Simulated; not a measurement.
# In2Ga2Se4, r2SCAN: a self-consistent calculation at fixed positions

Program: an electronic-structure code (development build), plane waves with its own PAW datasets. The cell is a known structure type with other elements put in, at an estimated volume. It was generated, and needn't be a real material.

## Input

Lengths are in Å, energies in eV and positions fractional. Keys for the starting density, mixing and convergence are left out.

```yaml
crystal:
  lattice:
    - [0.0, 0.0, 6.266453]
    - [3.932036, -3.932036, 3.133227]
    - [3.932036, 3.932036, -3.133227]
  atoms:
    - { symbol: In, position: [0.25, 0.0, 0.0] }
    - { symbol: In, position: [0.75, 0.0, 0.0] }
    - { symbol: Ga, position: [0.75, 0.5, 0.5] }
    - { symbol: Ga, position: [0.25, 0.5, 0.5] }
    - { symbol: Se, position: [0.657, 0.5, 0.814] }
    - { symbol: Se, position: [0.157, 0.186, 0.5] }
    - { symbol: Se, position: [0.343, 0.5, 0.186] }
    - { symbol: Se, position: [0.843, 0.814, 0.5] }
kpoints:
  mp_grid: { grid: [4, 3, 3], shift: [0.5, 0.5, 0.5] }
magnetization:
  spin_polarized: false
scf:
  occupations: { method: fermi_dirac, width: 0.0354 }
  lower_state_search: "off"
hamiltonian:
  pseudopotentials: { kind: paw }
  xc: r2scan
basis:
  ecutwfc: 500
```

## Result

- Free energy: -40721.0151 eV per cell, -5090.1269 eV per atom (its zero depends on the PAW datasets)
- Energy extrapolated to zero smearing: -40721.0151 eV per cell
- Valence electrons: 116
- k-points at the start of the run: 12
- Spin: not polarised

Electrons near each atom are the smooth valence density's integral over a sphere (radii in Å: In 1.40, Ga 1.40, Se 1.40). The spheres may overlap, only waves up to 11 Å⁻¹ are summed, and the values aren't ionic charges.

| Atom | Electrons |
|---|---|
| In 1 | 11.27 |
| In 2 | 11.27 |
| Ga 3 | 12.39 |
| Ga 4 | 12.39 |
| Se 5 | 15.15 |
| Se 6 | 15.15 |
| Se 7 | 15.15 |
| Se 8 | 15.15 |

Long-wave Fourier components of the smooth valence density, as its integral over the cell times exp(-iG·r), in electrons:

| h k l | d, Å | Re | Im |
|---|---|---|---|
| 0 1 0 | 5.561 | -18.5 | 0.00 |
| 0 0 1 | 5.561 | -18.5 | 0.00 |
| 0 1 1 | 3.932 | 19.0 | 0.00 |
| 0 1 -1 | 3.932 | 19.0 | 0.00 |
| 2 1 -1 | 3.133 | 11.1 | 0.00 |
| 1 1 1 | 3.067 | 34.0 | 0.00 |
| 1 -1 0 | 3.067 | 34.0 | 0.00 |
| 1 -1 -1 | 3.067 | -34.0 | 0.00 |
| 1 0 1 | 3.067 | -34.0 | 0.00 |
| 1 1 -2 | 3.067 | -34.0 | 0.00 |
| 1 2 0 | 3.067 | -34.0 | 0.00 |
| 1 2 -1 | 3.067 | 34.0 | 0.00 |
| 1 0 -2 | 3.067 | 34.0 | 0.00 |
| 0 2 0 | 2.780 | 37.6 | 0.00 |

This state isn't known to be the ground state.
